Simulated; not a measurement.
# K2PdCl6, a composed functional: a self-consistent calculation at fixed positions

Program: an electronic-structure code (development build), plane waves with its own PAW datasets. The cell is a known structure type with other elements put in, at an estimated volume. It was generated, and needn't be a real material.

## Input

Lengths are in Å, energies in eV and positions fractional. Keys for the starting density, mixing and convergence are left out.

```yaml
crystal:
  lattice:
    - [0.0, 4.91504791, 4.91504791]
    - [4.91504791, 0.0, 4.91504791]
    - [4.91504791, 4.91504791, 0.0]
  atoms:
    - { symbol: K, position: [0.25, 0.25, 0.25] }
    - { symbol: K, position: [0.75, 0.75, 0.75] }
    - { symbol: Pd, position: [0.0, 0.0, 0.0] }
    - { symbol: Cl, position: [0.757, 0.243, 0.243] }
    - { symbol: Cl, position: [0.243, 0.757, 0.243] }
    - { symbol: Cl, position: [0.243, 0.757, 0.757] }
    - { symbol: Cl, position: [0.757, 0.243, 0.757] }
    - { symbol: Cl, position: [0.243, 0.243, 0.757] }
    - { symbol: Cl, position: [0.757, 0.757, 0.243] }
kpoints:
  mp_grid: { grid: [3, 3, 3], shift: [0.0, 0.0, 0.0] }
magnetization:
  spin_polarized: false
scf:
  occupations: { method: fermi_dirac }
  lower_state_search: "off"
hamiltonian:
  pseudopotentials: { kind: paw }
  xc: { exchange: pbe, correlation: pbe }
basis:
  ecutwfc: 420
```

## Result

- Free energy: -16535.7992 eV per cell, -1837.3110 eV per atom (its zero depends on the PAW datasets)
- Energy extrapolated to zero smearing: -16535.7969 eV per cell
- Valence electrons: 78
- k-points at the start of the run: 4
- Spin: not polarised

Electrons near each atom are the smooth valence density's integral over a sphere (radii in Å: K 1.40, Pd 1.40, Cl 1.28). The spheres may overlap, only waves up to 11 Å⁻¹ are summed, and the values aren't ionic charges.

| Atom | Electrons |
|---|---|
| K 1 | 7.79 |
| K 2 | 7.79 |
| Pd 3 | 17.28 |
| Cl 4 | 6.16 |
| Cl 5 | 6.16 |
| Cl 6 | 6.16 |
| Cl 7 | 6.16 |
| Cl 8 | 6.16 |
| Cl 9 | 6.16 |

Long-wave Fourier components of the smooth valence density, as its integral over the cell times exp(-iG·r), in electrons:

| h k l | d, Å | Re | Im |
|---|---|---|---|
| 0 0 1 | 5.675 | 17.1 | 0.00 |
| 0 1 0 | 5.675 | 17.1 | 0.00 |
| 1 0 0 | 5.675 | 17.1 | 0.00 |
| 1 1 1 | 5.675 | 17.1 | 0.00 |
| 0 1 1 | 4.915 | 11.9 | 0.00 |
| 1 0 1 | 4.915 | 11.9 | 0.00 |
| 1 1 0 | 4.915 | 11.9 | 0.00 |
| 1 2 1 | 3.475 | 15.5 | 0.00 |
| 2 1 1 | 3.475 | 15.5 | 0.00 |
| 0 1 -1 | 3.475 | 15.5 | 0.00 |
| 1 0 -1 | 3.475 | 15.5 | 0.00 |
| 1 1 2 | 3.475 | 15.5 | 0.00 |
| 1 -1 0 | 3.475 | 15.5 | 0.00 |
| 0 1 2 | 2.964 | 11.1 | 0.00 |

This state isn't known to be the ground state.
